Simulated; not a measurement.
# AgAlS2, PBEsol with spin-orbit coupling: a self-consistent calculation at fixed positions

Program: an electronic-structure code (development build), plane waves with its own PAW datasets. The cell matches entry 7209296 of the Crystallography Open Database, at 1.038 times its volume per atom.

## Input

Lengths are in Å, energies in eV and positions fractional. Keys for the starting density, mixing and convergence are left out.

```yaml
crystal:
  lattice:
    - [3.544233, 0.0, 0.0]
    - [-1.772116, 3.069397, 0.0]
    - [0.0, 0.0, 6.926443]
  atoms:
    - { symbol: Ag, position: [0.3333, 0.6667, 0.545] }
    - { symbol: Al, position: [0.0, 0.0, 0.0] }
    - { symbol: S, position: [0.3333, 0.6667, 0.186] }
    - { symbol: S, position: [0.6667, 0.3333, 0.814] }
kpoints:
  mp_grid: { grid: [6, 6, 3], shift: [0.0, 0.0, 0.0] }
magnetization:
  noncollinear: true
  spin_orbit: true
scf:
  occupations: { method: methfessel_paxton, width: 0.0455 }
hamiltonian:
  pseudopotentials: { kind: paw_fr }
  xc: pbesol
basis:
  ecutwfc: 420
```

## Result

- Free energy: -9821.6712 eV per cell, -2455.4178 eV per atom (its zero depends on the PAW datasets)
- Energy extrapolated to zero smearing: -9821.6712 eV per cell
- Valence electrons: 34
- k-points at the start of the run: 34
- Spin: spinor wavefunctions, with every site's spin moment under 0.01 μB

Electrons near each atom are the smooth valence density's integral over a sphere (radii in Å: Ag 1.40, Al 1.40, S 1.32). The spheres may overlap, only waves up to 11 Å⁻¹ are summed, and the values aren't ionic charges.

| Atom | Electrons |
|---|---|
| Ag 1 | 17.92 |
| Al 2 | 2.34 |
| S 3 | 5.44 |
| S 4 | 5.44 |

Long-wave Fourier components of the smooth valence density, as the integral over the cell of the density times exp(-iG·r), in electrons:

| h k l | d, Å | Re | Im |
|---|---|---|---|
| 0 0 1 | 6.926 | -10.5 | 4.81 |
| 0 0 2 | 3.463 | 7.95 | -7.43 |
| 0 1 0 | 3.069 | -8.64 | 11.1 |
| 1 0 0 | 3.069 | -8.64 | -11.1 |
| 1 -1 0 | 3.069 | -8.65 | 11.1 |
| 0 1 1 | 2.806 | 5.95 | -11.7 |
| 0 1 -1 | 2.806 | 4.35 | -8.30 |
| 1 0 1 | 2.806 | 4.35 | 8.30 |
| 1 0 -1 | 2.806 | 5.95 | 11.7 |
| 1 -1 1 | 2.806 | 5.96 | -11.7 |
| 1 -1 -1 | 2.806 | 4.36 | -8.29 |
| 0 0 3 | 2.309 | -9.32 | 7.47 |
| 0 1 2 | 2.297 | 3.12 | 9.96 |
| 0 1 -2 | 2.297 | -9.70 | 4.64 |

This state isn't known to be the ground state.
